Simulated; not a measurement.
# LuSi2Ru2, r2SCAN +U with spin-orbit coupling: a self-consistent calculation at fixed positions

Program: an electronic-structure code (development build), plane waves with its own PAW datasets. The cell is a known structure type with other elements put in, then strained and with its atoms displaced. It was generated, and needn't be a real material.

## Input

Lengths are in Å, energies in eV and positions fractional. Keys for the starting density, mixing and convergence are left out.

```yaml
crystal:
  lattice:
    - [0.078527, 4.093732, 0.069405]
    - [4.043885, 0.078527, 7.3e-05]
    - [2.061122, 2.005387, -4.735157]
  atoms:
    - { symbol: Lu, position: [0.974287, 0.972084, 0.04406] }
    - { symbol: Si, position: [0.364985, 0.355936, 0.254659] }
    - { symbol: Si, position: [0.632593, 0.636532, 0.738571] }
    - { symbol: Ru, position: [0.713317, 0.225493, 0.535816], spin: 2, spin_axis: [0.37204, 0.36198, -0.85472] }
    - { symbol: Ru, position: [0.202354, 0.727984, 0.552321], spin: 2, spin_axis: [0.37204, 0.36198, -0.85472] }
kpoints:
  mp_grid: { grid: [5, 5, 4], shift: [0.0, 0.5, 0.0] }
magnetization:
  noncollinear: true
  spin_orbit: true
scf:
  occupations: { method: fermi_dirac }
hamiltonian:
  pseudopotentials: { kind: paw_fr }
  xc: r2scan
  hubbard:
    projectors: all-electron-ortho-atomic
    sites: [{ species: Ru, l: d, u_eff: 2.37 }]
basis:
  ecutwfc: 500
```

## Result

- Free energy: -27764.7657 eV per cell, -5552.9531 eV per atom (its zero depends on the PAW datasets)
- Energy extrapolated to zero smearing: -27764.7222 eV per cell
- Valence electrons: 65
- k-points at the start of the run: 100
- Spin: spinor wavefunctions, with every site's spin moment under 0.01 μB

Electrons near each atom are the smooth valence density's integral over a sphere (radii in Å: Lu 1.40, Si 1.40, Ru 1.40). The spheres may overlap, only waves up to 11 Å⁻¹ are summed, and the values aren't ionic charges.

| Atom | Electrons |
|---|---|
| Lu 1 | 22.80 |
| Si 2 | 3.81 |
| Si 3 | 4.60 |
| Ru 4 | 15.71 |
| Ru 5 | 15.71 |

Eigenvalues of the Hubbard occupation matrices (spin and orbital together):

- Ru 4 4d: 0.65 0.65 0.75 0.75 0.78 0.78 0.82 0.82 0.84 0.84
- Ru 5 4d: 0.65 0.65 0.75 0.76 0.78 0.78 0.82 0.82 0.84 0.85

Long-wave Fourier components of the smooth valence density, as its integral over the cell times exp(-iG·r), in electrons:

| h k l | d, Å | Re | Im |
|---|---|---|---|
| 0 0 1 | 4.768 | -5.17 | 1.42 |
| 1 0 0 | 3.806 | 17.4 | 3.31 |
| 0 1 1 | 3.723 | 15.1 | -1.88 |
| 0 1 0 | 3.720 | 16.8 | 3.33 |
| 1 0 1 | 3.713 | 16.9 | -2.29 |
| 1 1 1 | 2.932 | 0.02 | -1.47 |
| 1 -1 0 | 2.821 | 0.10 | -2.47 |
| 1 0 -1 | 2.552 | 13.7 | 5.82 |
| 1 1 0 | 2.524 | 29.1 | 11.5 |
| 0 1 2 | 2.500 | 16.6 | -6.29 |
| 0 1 -1 | 2.497 | 15.2 | 6.94 |
| 1 1 2 | 2.471 | 30.3 | -5.43 |
| 1 0 2 | 2.470 | 13.6 | -5.44 |
| 1 -1 -1 | 2.454 | 28.8 | 9.87 |

This state isn't known to be the ground state.
